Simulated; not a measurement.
# Al2Cu4Mn2Br2Ag2, a composed functional: a self-consistent calculation at fixed positions

Program: an electronic-structure code (development build), plane waves with its own PAW datasets. The cell is a stack of two films. It was generated, and needn't be a real material.

## Input

Lengths are in Å, energies in eV and positions fractional. Keys for the starting density, mixing and convergence are left out.

```yaml
crystal:
  lattice:
    - [3.965349, -0.013322, -0.011675]
    - [1.971138, 3.458402, 0.003738]
    - [-0.040455, 0.038314, 14.19507]
  atoms:
    - { symbol: Al, position: [0.188857, 0.521246, 0.158678] }
    - { symbol: Al, position: [0.522746, 0.864701, 0.404684] }
    - { symbol: Cu, position: [0.528362, 0.861044, 0.21401], spin: 1.0 }
    - { symbol: Cu, position: [0.858647, 0.190888, 0.465544], spin: 1.0 }
    - { symbol: Cu, position: [0.844841, 0.214716, 0.094675], spin: 1.0 }
    - { symbol: Cu, position: [0.194234, 0.525364, 0.34156], spin: 1.0 }
    - { symbol: Mn, position: [0.525709, 0.863963, 0.031111], spin: 4.5 }
    - { symbol: Mn, position: [0.856118, 0.196422, 0.278953], spin: 4.5 }
    - { symbol: Br, position: [0.389906, 0.521718, 0.594771] }
    - { symbol: Br, position: [0.719063, 0.860406, 0.815963] }
    - { symbol: Ag, position: [0.049033, 0.186802, 0.707982] }
    - { symbol: Ag, position: [0.381514, 0.533555, 0.928602] }
kpoints:
  mp_grid: { grid: [5, 5, 2], shift: [0.5, 0.5, 0.5] }
magnetization:
  spin_polarized: true
scf:
  occupations: { method: fermi_dirac, width: 0.0861 }
hamiltonian:
  pseudopotentials: { kind: paw }
  xc: { exchange: { rpw86: 0.18, rpbe: 0.82 }, correlation: pbe }
basis:
  ecutwfc: 420
```

## Result

- Free energy: -56234.2414 eV per cell, -4686.1868 eV per atom (its zero depends on the PAW datasets)
- Energy extrapolated to zero smearing: -56234.1831 eV per cell
- Valence electrons: 164
- k-points at the start of the run: 25
- Spin: collinear
- Total spin moment of the cell: about 7.0 μB

Electrons near each atom are the smooth valence density's integral over a sphere (radii in Å: Al 1.40, Cu 1.40, Mn 1.40, Br 1.40, Ag 1.40). The spheres may overlap, only waves up to 11 Å⁻¹ are summed, and the values aren't ionic charges. The spin moments are the program's own, from other spheres that don't overlap.

| Atom | Electrons | Spin moment, μB |
|---|---|---|
| Al 1 | 2.53 | -0.05 |
| Al 2 | 2.40 | -0.03 |
| Cu 3 | 18.97 | 0.05 |
| Cu 4 | 18.56 | -0.01 |
| Cu 5 | 18.89 | 0.09 |
| Cu 6 | 18.87 | 0.04 |
| Mn 7 | 14.58 | 3.37 |
| Mn 8 | 14.70 | 3.06 |
| Br 9 | 6.14 | 0.00 |
| Br 10 | 6.16 | 0.02 |
| Ag 11 | 17.99 | 0.00 |
| Ag 12 | 18.17 | 0.09 |

Long-wave Fourier components of the smooth valence density, as its integral over the cell times exp(-iG·r), in electrons:

| h k l | d, Å | Re | Im |
|---|---|---|---|
| 0 0 1 | 14.195 | 11.2 | -33.8 |
| 0 0 2 | 7.097 | -6.78 | 2.79 |
| 0 0 3 | 4.732 | 16.5 | -6.63 |
| 0 0 4 | 3.549 | 14.1 | 7.19 |
| 0 1 0 | 3.465 | 4.97 | -23.3 |
| 1 0 0 | 3.452 | 3.50 | 10.6 |
| 1 1 0 | 3.432 | 28.4 | -18.8 |
| 0 1 1 | 3.370 | 5.71 | 13.8 |
| 0 1 -1 | 3.362 | 1.72 | 24.2 |
| 1 0 -1 | 3.360 | -44.9 | -2.09 |
| 1 0 1 | 3.348 | -15.4 | 8.01 |
| 1 1 -1 | 3.337 | -8.56 | -6.73 |
| 1 1 1 | 3.334 | -4.61 | -7.24 |
| 0 1 2 | 3.120 | -15.7 | -28.5 |

This state isn't known to be the ground state.
